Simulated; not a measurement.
# Cd2Cl2Te2H2, a composed functional: a self-consistent calculation at fixed positions

Program: an electronic-structure code (development build), plane waves with its own PAW datasets. The cell is a known structure type with other elements put in, at an estimated volume. It was generated, and needn't be a real material.

## Input

Lengths are in Å, energies in eV and positions fractional. Keys for the starting density, mixing and convergence are left out.

```yaml
crystal:
  lattice:
    - [2.049431, 3.549715, 0.0]
    - [-2.049431, 3.549715, 0.0]
    - [0.0, 0.0, 11.50145]
  atoms:
    - { symbol: Cd, position: [0.3333, 0.3334, 0.0] }
    - { symbol: Cd, position: [0.6666, 0.6667, 0.5] }
    - { symbol: Cl, position: [0.3333, 0.3334, 0.337] }
    - { symbol: Cl, position: [0.6666, 0.6667, 0.837] }
    - { symbol: Te, position: [0.0, 0.0, 0.1] }
    - { symbol: Te, position: [0.0, 0.0, 0.6] }
    - { symbol: H, position: [0.0, 0.0, 0.0] }
    - { symbol: H, position: [0.0, 0.0, 0.5] }
kpoints:
  mp_grid: { grid: [5, 5, 2], shift: [0.0, 0.0, 0.5] }
magnetization:
  spin_polarized: false
scf:
  occupations: { method: fermi_dirac }
  lower_state_search: "off"
hamiltonian:
  pseudopotentials: { kind: paw }
  xc:
    exchange: { pbe: { weight: 1.0, kappa: 1.297, mu: 0.1864 } }
    correlation: pbe
basis:
  ecutwfc: 420
```

## Result

- Free energy: -32545.0859 eV per cell, -4068.1357 eV per atom (its zero depends on the PAW datasets)
- Energy extrapolated to zero smearing: -32545.0856 eV per cell
- Valence electrons: 88
- k-points at the start of the run: 15
- Spin: not polarised

Electrons near each atom are the smooth valence density's integral over a sphere (radii in Å: Cd 1.40, Cl 1.28, Te 1.40, H 0.66). The spheres may overlap, only waves up to 11 Å⁻¹ are summed, and the values aren't ionic charges.

| Atom | Electrons |
|---|---|
| Cd 1 | 18.82 |
| Cd 2 | 18.82 |
| Cl 3 | 6.16 |
| Cl 4 | 6.16 |
| Te 5 | 14.91 |
| Te 6 | 14.91 |
| H 7 | 1.31 |
| H 8 | 1.31 |

Long-wave Fourier components of the smooth valence density, as its integral over the cell times exp(-iG·r), in electrons:

| h k l | d, Å | Re | Im |
|---|---|---|---|
| 0 0 2 | 5.751 | 39.8 | -15.3 |
| 1 0 0 | 3.550 | 3.79 | -0.01 |
| 0 1 0 | 3.550 | 3.79 | 0.01 |
| 1 1 0 | 3.550 | 3.80 | 0.00 |
| 1 0 1 | 3.392 | -6.16 | -21.3 |
| 1 0 -1 | 3.392 | 6.18 | -21.3 |
| 0 1 1 | 3.392 | -6.18 | -21.3 |
| 0 1 -1 | 3.392 | 6.16 | -21.3 |
| 1 1 1 | 3.392 | 6.17 | 21.3 |
| 1 1 -1 | 3.392 | -6.17 | 21.3 |
| 0 1 2 | 3.021 | -4.57 | -21.1 |
| 0 1 -2 | 3.021 | -4.57 | 21.1 |
| 1 0 2 | 3.021 | -4.57 | -21.1 |
| 1 0 -2 | 3.021 | -4.57 | 21.1 |

This state isn't known to be the ground state.
